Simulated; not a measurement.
# CSb3In, PBE: a self-consistent calculation at fixed positions

Program: an electronic-structure code (development build), plane waves with its own PAW datasets. The cell is a known structure type with other elements put in, then strained and with its atoms displaced. It was generated, and needn't be a real material.

## Input

Lengths are in Å, energies in eV and positions fractional. Keys for the starting density, mixing and convergence are left out.

```yaml
crystal:
  lattice:
    - [4.962013, 0.027484, -0.023425]
    - [0.027484, 5.058257, -0.092786]
    - [-0.023425, -0.092786, 5.097072]
  atoms:
    - { symbol: C, position: [0.547607, 0.515408, 0.490298] }
    - { symbol: Sb, position: [0.542576, 0.477415, 0.004349] }
    - { symbol: Sb, position: [0.979032, 0.485063, 0.48319] }
    - { symbol: Sb, position: [0.574074, 0.045187, 0.494135] }
    - { symbol: In, position: [0.996172, 0.000348, 0.980752] }
kpoints:
  mp_grid: { grid: [4, 4, 4], shift: [0.5, 0.0, 0.0] }
magnetization:
  spin_polarized: false
scf:
  occupations: { method: methfessel_paxton, width: 0.0305 }
  lower_state_search: "off"
hamiltonian:
  pseudopotentials: { kind: paw }
  xc: pbe
basis:
  ecutwfc: 420
```

## Result

- Free energy: -25297.5807 eV per cell, -5059.5161 eV per atom (its zero depends on the PAW datasets)
- Energy extrapolated to zero smearing: -25297.5806 eV per cell
- Valence electrons: 62
- k-points at the start of the run: 32
- Spin: not polarised

Electrons near each atom are the smooth valence density's integral over a sphere (radii in Å: C 1.06, Sb 1.40, In 1.40). The spheres may overlap, only waves up to 11 Å⁻¹ are summed, and the values aren't ionic charges.

| Atom | Electrons |
|---|---|
| C 1 | 3.54 |
| Sb 2 | 12.91 |
| Sb 3 | 13.07 |
| Sb 4 | 12.96 |
| In 5 | 11.30 |

Long-wave Fourier components of the smooth valence density, as its integral over the cell times exp(-iG·r), in electrons:

| h k l | d, Å | Re | Im |
|---|---|---|---|
| 0 0 1 | 5.094 | -5.00 | -1.00 |
| 0 1 0 | 5.056 | -5.27 | -5.90 |
| 1 0 0 | 4.962 | -3.20 | 11.3 |
| 0 1 -1 | 3.656 | 1.95 | -0.14 |
| 1 0 -1 | 3.571 | 0.15 | -4.46 |
| 1 1 0 | 3.560 | 3.97 | 2.49 |
| 1 0 1 | 3.538 | 0.94 | -2.99 |
| 0 1 1 | 3.525 | 1.43 | 4.19 |
| 1 -1 0 | 3.522 | 0.55 | -2.79 |
| 1 1 -1 | 2.963 | 28.8 | -5.72 |
| 1 -1 1 | 2.923 | 29.9 | -2.33 |
| 1 1 1 | 2.875 | 27.9 | -2.32 |
| 1 -1 -1 | 2.872 | 29.7 | -5.76 |
| 0 0 2 | 2.547 | 30.9 | 3.52 |

This state isn't known to be the ground state.
